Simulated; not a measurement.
# Mn, PBE +U: a self-consistent calculation at fixed positions

Program: an electronic-structure code (development build), plane waves with its own PAW datasets. The cell matches entry 9008591 of the Crystallography Open Database, at 1.019 times its volume per atom.

## Input

Lengths are in Å, energies in eV and positions fractional. Keys for the starting density, mixing and convergence are left out.

```yaml
crystal:
  lattice:
    - [-1.550383, 1.550383, 1.550383]
    - [1.550383, -1.550383, 1.550383]
    - [1.550383, 1.550383, -1.550383]
  atoms:
    - { symbol: Mn, position: [0.0, 0.0, 0.0] }
kpoints:
  mp_grid: { grid: [8, 8, 8], shift: [0.0, 0.0, 0.0] }
magnetization:
  spin_polarized: false
scf:
  occupations: { method: fermi_dirac }
  lower_state_search: "off"
hamiltonian:
  pseudopotentials: { kind: paw }
  xc: pbe
  hubbard:
    projectors: all-electron-ortho-atomic
    sites: [{ species: Mn, l: d, u_eff: 4.19 }]
basis:
  ecutwfc: 420
```

## Result

- Free energy: -3893.6912 eV per cell, -3893.6912 eV per atom (its zero depends on the PAW datasets)
- Energy extrapolated to zero smearing: -3893.6637 eV per cell
- Valence electrons: 15
- k-points at the start of the run: 29
- Spin: not polarised

Electrons near each atom are the smooth valence density's integral over a sphere (radii in Å: Mn 1.40). The spheres may overlap, only waves up to 11 Å⁻¹ are summed, and the values aren't ionic charges.

| Atom | Electrons |
|---|---|
| Mn 1 | 14.35 |

Eigenvalues of the Hubbard occupation matrices (for one spin):

- Mn 1 3d: 0.16 0.16 0.86 0.86 0.86

Long-wave Fourier components of the smooth valence density, as its integral over the cell times exp(-iG·r), in electrons:

| h k l | d, Å | Re | Im |
|---|---|---|---|
| 1 0 0 | 2.193 | 8.18 | 0.00 |
| 0 0 1 | 2.193 | 8.18 | 0.00 |
| 0 1 0 | 2.193 | 8.18 | 0.00 |
| 0 1 -1 | 2.193 | 8.18 | 0.00 |
| 1 0 -1 | 2.193 | 8.18 | 0.00 |
| 1 -1 0 | 2.193 | 8.18 | 0.00 |
| 1 1 -1 | 1.550 | 5.30 | 0.00 |
| 1 -1 1 | 1.550 | 5.30 | 0.00 |
| 1 -1 -1 | 1.550 | 5.30 | 0.00 |
| 1 0 1 | 1.266 | 3.91 | 0.00 |
| 2 0 -1 | 1.266 | 3.91 | 0.00 |
| 0 1 1 | 1.266 | 3.91 | 0.00 |
| 0 1 -2 | 1.266 | 3.91 | 0.00 |
| 0 2 -1 | 1.266 | 3.91 | 0.00 |

A later search on this cell and these settings reached a lower state, so the state above isn't the ground state.
